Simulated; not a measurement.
# LaCu, r2SCAN: a self-consistent calculation at fixed positions

Program: an electronic-structure code (development build), plane waves with its own PAW datasets. The cell is a known structure type with other elements put in, at an estimated volume. It was generated, and needn't be a real material.

## Input

Lengths are in Å, energies in eV and positions fractional. Keys for the starting density, mixing and convergence are left out.

```yaml
crystal:
  lattice:
    - [0.0, 2.659969, 2.659969]
    - [2.659969, 0.0, 2.659969]
    - [2.659969, 2.659969, 0.0]
  atoms:
    - { symbol: La, position: [0.0, 0.0, 0.0] }
    - { symbol: Cu, position: [0.5, 0.5, 0.5] }
kpoints:
  mp_grid: { grid: [6, 6, 6], shift: [0.0, 0.0, 0.0] }
magnetization:
  spin_polarized: false
scf:
  occupations: { method: fermi_dirac }
  lower_state_search: "off"
hamiltonian:
  pseudopotentials: { kind: paw }
  xc: r2scan
basis:
  ecutwfc: 500
```

## Result

- Free energy: -12894.3143 eV per cell, -6447.1572 eV per atom (its zero depends on the PAW datasets)
- Energy extrapolated to zero smearing: -12894.2789 eV per cell
- Valence electrons: 30
- k-points at the start of the run: 16
- Spin: not polarised

Electrons near each atom are the smooth valence density's integral over a sphere (radii in Å: La 1.40, Cu 1.40). The spheres may overlap, only waves up to 11 Å⁻¹ are summed, and the values aren't ionic charges.

| Atom | Electrons |
|---|---|
| La 1 | 8.64 |
| Cu 2 | 19.13 |

Long-wave Fourier components of the smooth valence density, as the integral over the cell of the density times exp(-iG·r), in electrons:

| h k l | d, Å | Re | Im |
|---|---|---|---|
| 0 0 1 | 3.071 | -10.6 | 0.00 |
| 0 1 0 | 3.071 | -10.6 | 0.00 |
| 1 0 0 | 3.071 | -10.6 | 0.00 |
| 1 1 1 | 3.071 | -10.6 | 0.00 |
| 0 1 1 | 2.660 | 16.9 | 0.00 |
| 1 0 1 | 2.660 | 16.9 | 0.00 |
| 1 1 0 | 2.660 | 16.9 | 0.00 |
| 0 1 -1 | 1.881 | 11.8 | 0.00 |
| 1 0 -1 | 1.881 | 11.8 | 0.00 |
| 1 1 2 | 1.881 | 11.8 | 0.00 |
| 1 2 1 | 1.881 | 11.8 | 0.00 |
| 1 -1 0 | 1.881 | 11.8 | 0.00 |
| 2 1 1 | 1.881 | 11.8 | 0.00 |
| 0 1 2 | 1.604 | -8.89 | 0.00 |

This state isn't known to be the ground state.
